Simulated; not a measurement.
# Sr3BN, PBE: a self-consistent calculation at fixed positions

Program: an electronic-structure code (development build), plane waves with its own PAW datasets. The cell is a known structure type with other elements put in, at an estimated volume. It was generated, and needn't be a real material.

## Input

Lengths are in Å, energies in eV and positions fractional. Keys for the starting density, mixing and convergence are left out.

```yaml
crystal:
  lattice:
    - [4.935997, 0.0, 0.0]
    - [0.0, 4.935997, 0.0]
    - [0.0, 0.0, 4.935997]
  atoms:
    - { symbol: Sr, position: [0.0, 0.5, 0.5] }
    - { symbol: Sr, position: [0.5, 0.0, 0.5] }
    - { symbol: Sr, position: [0.5, 0.5, 0.0] }
    - { symbol: B, position: [0.5, 0.5, 0.5] }
    - { symbol: "N", position: [0.0, 0.0, 0.0] }
kpoints:
  mp_grid: { grid: [4, 4, 4], shift: [0.0, 0.0, 0.0] }
magnetization:
  spin_polarized: false
scf:
  occupations: { method: fermi_dirac }
  lower_state_search: "off"
hamiltonian:
  pseudopotentials: { kind: paw }
  xc: pbe
basis:
  ecutwfc: 420
```

## Result

- Free energy: -11167.2779 eV per cell, -2233.4556 eV per atom (its zero depends on the PAW datasets)
- Energy extrapolated to zero smearing: -11167.2197 eV per cell
- Valence electrons: 38
- k-points at the start of the run: 10
- Spin: not polarised

Electrons near each atom are the smooth valence density's integral over a sphere (radii in Å: Sr 1.40, B 1.15, N 1.02). The spheres may overlap, only waves up to 11 Å⁻¹ are summed, and the values aren't ionic charges.

| Atom | Electrons |
|---|---|
| Sr 1 | 8.23 |
| Sr 2 | 8.23 |
| Sr 3 | 8.23 |
| B 4 | 2.88 |
| N 5 | 4.32 |

Long-wave Fourier components of the smooth valence density, as its integral over the cell times exp(-iG·r), in electrons:

| h k l | d, Å | Re | Im |
|---|---|---|---|
| 0 0 1 | 4.936 | -5.07 | 0.00 |
| 0 1 0 | 4.936 | -5.07 | 0.00 |
| 1 0 0 | 4.936 | -5.07 | 0.00 |
| 0 1 1 | 3.490 | 0.46 | 0.00 |
| 0 1 -1 | 3.490 | 0.46 | 0.00 |
| 1 0 1 | 3.490 | 0.46 | 0.00 |
| 1 0 -1 | 3.490 | 0.46 | 0.00 |
| 1 1 0 | 3.490 | 0.46 | 0.00 |
| 1 -1 0 | 3.490 | 0.46 | 0.00 |
| 1 1 1 | 2.850 | 14.9 | 0.00 |
| 1 1 -1 | 2.850 | 14.9 | 0.00 |
| 1 -1 1 | 2.850 | 14.9 | 0.00 |
| 1 -1 -1 | 2.850 | 14.9 | 0.00 |
| 0 0 2 | 2.468 | 14.3 | 0.00 |

This state isn't known to be the ground state.
